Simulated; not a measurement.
# Na2Al2H8, a composed functional: a self-consistent calculation at fixed positions

Program: an electronic-structure code (development build), plane waves with its own PAW datasets. The cell is a crystal's, with a point defect. It was generated, and needn't be a real material. It carries a charge of -1 e.

## Input

Lengths are in Å, energies in eV and positions fractional. Keys for the starting density, mixing and convergence are left out.

```yaml
crystal:
  lattice:
    - [-0.093305, 4.912031, -0.110819]
    - [4.738766, -0.093305, 0.052468]
    - [2.265374, 2.530507, -5.33953]
  atoms:
    - { symbol: Na, position: [0.370894, 0.140275, 0.72691] }
    - { symbol: Na, position: [0.640053, 0.862319, 0.249055] }
    - { symbol: Al, position: [0.851971, 0.611934, 0.778719] }
    - { symbol: H, position: [0.095368, 0.342678, 0.302695] }
    - { symbol: H, position: [0.634172, 0.323431, 0.899636] }
    - { symbol: H, position: [0.800593, 0.416257, 0.423244] }
    - { symbol: H, position: [0.973059, 0.829077, 0.908844] }
    - { symbol: Al, position: [0.281078, 0.122898, 0.406657] }
    - { symbol: H, position: [0.337544, 0.687907, 0.094985] }
    - { symbol: H, position: [0.156018, 0.539648, 0.585686] }
    - { symbol: H, position: [0.047062, 0.219341, 0.118275] }
    - { symbol: H, position: [0.705254, 0.877256, 0.577919] }
kpoints:
  mp_grid: { grid: [4, 4, 4], shift: [0.0, 0.5, 0.5] }
magnetization:
  spin_polarized: false
scf:
  occupations: { method: fermi_dirac }
  lower_state_search: "off"
hamiltonian:
  pseudopotentials: { kind: paw }
  xc: { exchange: { rpw86: 0.23, b88: 0.77 }, correlation: lyp }
total_charge: -1
basis:
  ecutwfc: 420
```

## Result

- Free energy: -4184.8709 eV per cell, -348.7392 eV per atom (its zero depends on the PAW datasets)
- Energy extrapolated to zero smearing: -4184.8387 eV per cell
- Valence electrons: 33
- k-points at the start of the run: 32
- Spin: not polarised

Electrons near each atom are the smooth valence density's integral over a sphere (radii in Å: Na 1.40, Al 1.40, H 0.66). The spheres may overlap, only waves up to 11 Å⁻¹ are summed, and the values aren't ionic charges.

| Atom | Electrons |
|---|---|
| Na 1 | 8.58 |
| Na 2 | 8.55 |
| Al 3 | 2.58 |
| H 4 | 0.67 |
| H 5 | 0.79 |
| H 6 | 0.62 |
| H 7 | 0.71 |
| Al 8 | 2.24 |
| H 9 | 0.62 |
| H 10 | 0.73 |
| H 11 | 0.62 |
| H 12 | 0.67 |

Long-wave Fourier components of the smooth valence density, as the integral over the cell of the density times exp(-iG·r), in electrons:

| h k l | d, Å | Re | Im |
|---|---|---|---|
| 0 0 1 | 5.305 | -1.98 | 0.10 |
| 1 0 1 | 4.531 | 9.22 | 0.99 |
| 1 0 0 | 4.379 | -7.59 | 0.38 |
| 0 1 0 | 4.358 | 8.04 | -0.53 |
| 0 1 1 | 4.292 | 8.03 | 0.84 |
| 1 -1 0 | 3.474 | 1.77 | -0.08 |
| 1 1 1 | 3.344 | 0.93 | 0.13 |
| 1 -1 1 | 2.970 | 15.1 | 0.21 |
| 1 0 2 | 2.932 | 5.21 | 1.18 |
| 0 1 -1 | 2.862 | -8.56 | 1.05 |
| 1 1 2 | 2.850 | 13.9 | 2.22 |
| 1 -1 -1 | 2.846 | -13.9 | 0.69 |
| 1 0 -1 | 2.810 | -7.58 | 0.99 |
| 1 1 0 | 2.809 | -13.2 | 0.34 |

This state isn't known to be the ground state.
